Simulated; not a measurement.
# ThTe, PBE: a self-consistent calculation at fixed positions

Program: an electronic-structure code (development build), plane waves with its own PAW datasets. The cell is strained, with displaced atoms. It was generated, and needn't be a real material.

## Input

Lengths are in Å, energies in eV and positions fractional. Keys for the starting density, mixing and convergence are left out.

```yaml
crystal:
  lattice:
    - [3.794992, -0.009838, 0.001695]
    - [-0.009838, 3.798232, -0.013926]
    - [0.001695, -0.013926, 3.784581]
  atoms:
    - { symbol: Th, position: [0.99721, 0.968556, 0.980596] }
    - { symbol: Te, position: [0.502092, 0.581502, 0.476906] }
kpoints:
  mp_grid: { grid: [5, 5, 5], shift: [0.5, 0.0, 0.0] }
magnetization:
  spin_polarized: false
scf:
  occupations: { method: fermi_dirac }
  lower_state_search: "off"
hamiltonian:
  pseudopotentials: { kind: paw }
  xc: pbe
basis:
  ecutwfc: 420
```

## Result

- Free energy: -20215.2946 eV per cell, -10107.6473 eV per atom (its zero depends on the PAW datasets)
- Energy extrapolated to zero smearing: -20215.2712 eV per cell
- Valence electrons: 28
- k-points at the start of the run: 63
- Spin: not polarised

Electrons near each atom are the smooth valence density's integral over a sphere (radii in Å: Th 1.40, Te 1.40). The spheres may overlap, only waves up to 11 Å⁻¹ are summed, and the values aren't ionic charges.

| Atom | Electrons |
|---|---|
| Th 1 | 8.66 |
| Te 2 | 14.35 |

Long-wave Fourier components of the smooth valence density, as its integral over the cell times exp(-iG·r), in electrons:

| h k l | d, Å | Re | Im |
|---|---|---|---|
| 0 1 0 | 3.798 | -4.22 | 6.71 |
| 1 0 0 | 3.795 | -5.48 | 0.25 |
| 0 0 1 | 3.784 | -5.46 | -0.93 |
| 1 -1 0 | 2.692 | 10.3 | 3.54 |
| 0 1 -1 | 2.691 | 9.60 | -4.95 |
| 1 0 1 | 2.681 | 11.3 | 1.52 |
| 1 0 -1 | 2.679 | 11.2 | -1.63 |
| 1 1 0 | 2.678 | 10.1 | -3.62 |
| 0 1 1 | 2.671 | 10.5 | -2.12 |
| 1 -1 1 | 2.199 | -3.90 | -4.09 |
| 1 1 -1 | 2.191 | -3.79 | 4.26 |
| 1 -1 -1 | 2.187 | -4.87 | -2.72 |
| 1 1 1 | 2.181 | -4.81 | 2.91 |
| 0 2 0 | 1.899 | 3.63 | -4.36 |

This state isn't known to be the ground state.
